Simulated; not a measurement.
# Al4Pr2Ge2Ni, PBE: a self-consistent calculation at fixed positions

Program: an electronic-structure code (development build), plane waves with its own PAW datasets. The cell is a known structure type with other elements put in, then strained and with its atoms displaced. It was generated, and needn't be a real material.

## Input

Lengths are in Å, energies in eV and positions fractional. Keys for the starting density, mixing and convergence are left out.

```yaml
crystal:
  lattice:
    - [-0.03943, 4.241603, -0.030787]
    - [4.302758, -0.03943, 0.122844]
    - [1.844302, 2.173105, -10.132975]
  atoms:
    - { symbol: Al, position: [0.106668, 0.587761, 0.874239] }
    - { symbol: Al, position: [0.609212, 0.042534, 0.858309] }
    - { symbol: Al, position: [0.922114, 0.414383, 0.158428] }
    - { symbol: Al, position: [0.459203, 0.959385, 0.125573] }
    - { symbol: Pr, position: [0.204881, 0.191215, 0.621641] }
    - { symbol: Pr, position: [0.78538, 0.840753, 0.358089] }
    - { symbol: Ge, position: [0.348836, 0.329287, 0.323722] }
    - { symbol: Ge, position: [0.620869, 0.699086, 0.662867] }
    - { symbol: Ni, position: [0.031169, 0.969528, 0.998745] }
kpoints:
  mp_grid: { grid: [4, 4, 2], shift: [0.0, 0.5, 0.0] }
magnetization:
  spin_polarized: false
scf:
  occupations: { method: fermi_dirac }
  lower_state_search: "off"
hamiltonian:
  pseudopotentials: { kind: paw }
  xc: pbe
basis:
  ecutwfc: 420
```

## Result

- Free energy: -30452.3107 eV per cell, -3383.5901 eV per atom (its zero depends on the PAW datasets)
- Energy extrapolated to zero smearing: -30451.8898 eV per cell
- Valence electrons: 84
- k-points at the start of the run: 16
- Spin: not polarised

Electrons near each atom are the smooth valence density's integral over a sphere (radii in Å: Al 1.40, Pr 1.40, Ge 1.40, Ni 1.38). The spheres may overlap, only waves up to 11 Å⁻¹ are summed, and the values aren't ionic charges.

| Atom | Electrons |
|---|---|
| Al 1 | 2.08 |
| Al 2 | 2.09 |
| Al 3 | 2.11 |
| Al 4 | 2.11 |
| Pr 5 | 10.46 |
| Pr 6 | 10.52 |
| Ge 7 | 13.08 |
| Ge 8 | 13.02 |
| Ni 9 | 17.85 |

Long-wave Fourier components of the smooth valence density, as its integral over the cell times exp(-iG·r), in electrons:

| h k l | d, Å | Re | Im |
|---|---|---|---|
| 0 0 1 | 10.166 | -4.87 | -1.61 |
| 0 0 2 | 5.083 | 0.77 | -0.91 |
| 0 1 0 | 4.253 | 14.0 | 3.08 |
| 1 0 1 | 4.163 | 16.4 | -3.21 |
| 0 1 1 | 4.157 | 6.82 | 3.88 |
| 1 0 0 | 4.140 | 4.31 | -3.98 |
| 0 1 -1 | 3.726 | 23.0 | 2.17 |
| 1 0 2 | 3.617 | 21.6 | -1.24 |
| 1 0 -1 | 3.573 | 22.6 | -1.33 |
| 0 1 2 | 3.540 | 22.2 | 2.76 |
| 0 0 3 | 3.389 | 42.7 | 5.22 |
| 1 -1 0 | 3.046 | 39.9 | -0.04 |
| 0 1 -2 | 3.041 | 12.3 | 2.34 |
| 1 1 1 | 2.992 | 42.0 | 1.30 |

This state isn't known to be the ground state.
